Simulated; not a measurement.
# ReF6Rb2, a composed functional: a self-consistent calculation at fixed positions

Program: an electronic-structure code (development build), plane waves with its own PAW datasets. The cell is strained, with displaced atoms. It was generated, and needn't be a real material.

## Input

Lengths are in Å, energies in eV and positions fractional. Keys for the starting density, mixing and convergence are left out.

```yaml
crystal:
  lattice:
    - [3.010903, 5.221613, 0.001524]
    - [-3.005066, 5.218243, -0.000371]
    - [0.001492, 0.000524, 4.743482]
  atoms:
    - { symbol: Re, position: [0.013878, 0.995352, 0.993421] }
    - { symbol: F, position: [0.3195, 0.824223, 0.181915] }
    - { symbol: F, position: [0.873964, 0.312953, 0.250555] }
    - { symbol: F, position: [0.850973, 0.809364, 0.196247] }
    - { symbol: F, position: [0.23242, 0.101561, 0.810986] }
    - { symbol: F, position: [0.166199, 0.698857, 0.770821] }
    - { symbol: F, position: [0.666314, 0.136845, 0.79098] }
    - { symbol: Rb, position: [0.326224, 0.329447, 0.338964] }
    - { symbol: Rb, position: [0.697339, 0.662499, 0.726679] }
kpoints:
  mp_grid: { grid: [2, 2, 3], shift: [0, 0, 0] }
magnetization:
  spin_polarized: false
scf:
  occupations: { method: fermi_dirac }
hamiltonian:
  pseudopotentials: { kind: paw }
  xc: { preset: r2scan0, exx: 0.236 }
basis:
  ecutwfc: 500
```

## Result

The hybrid ran on the mesh above. Its free energy and density were then corrected to a 4×4×4 mesh, by adding the change that an r2SCAN run showed between the two meshes.

- Free energy: -22292.9287 eV per cell, -2476.9921 eV per atom (its zero depends on the PAW datasets)
- Valence electrons: 75
- k-points at the start of the run: 8
- Spin: not polarised

Electrons near each atom are the smooth valence density's integral over a sphere (radii in Å: Re 1.40, F 0.96, Rb 1.40). The spheres may overlap, only waves up to 11 Å⁻¹ are summed, and the values aren't ionic charges.

| Atom | Electrons |
|---|---|
| Re 1 | 14.15 |
| F 2 | 6.83 |
| F 3 | 6.75 |
| F 4 | 6.75 |
| F 5 | 6.80 |
| F 6 | 6.82 |
| F 7 | 6.74 |
| Rb 8 | 7.46 |
| Rb 9 | 7.47 |

Long-wave Fourier components of the smooth valence density, as its integral over the cell times exp(-iG·r), in electrons:

| h k l | d, Å | Re | Im |
|---|---|---|---|
| 1 1 0 | 5.220 | 9.92 | -0.47 |
| 1 0 0 | 5.215 | 12.9 | -3.04 |
| 0 1 0 | 5.210 | 15.3 | 3.40 |
| 0 0 1 | 4.744 | 16.5 | 1.54 |
| 1 1 1 | 3.511 | 8.73 | -2.33 |
| 1 0 1 | 3.510 | 11.7 | -5.23 |
| 1 1 -1 | 3.510 | 13.9 | -2.30 |
| 0 1 -1 | 3.508 | 16.3 | 0.31 |
| 1 0 -1 | 3.508 | 9.44 | 2.49 |
| 0 1 1 | 3.507 | 13.8 | 8.26 |
| 2 1 0 | 3.014 | 5.45 | -5.05 |
| 1 2 0 | 3.011 | 5.72 | 1.64 |
| 1 -1 0 | 3.008 | 4.01 | -5.48 |
| 2 2 0 | 2.610 | -9.07 | -1.17 |

This state isn't known to be the ground state.
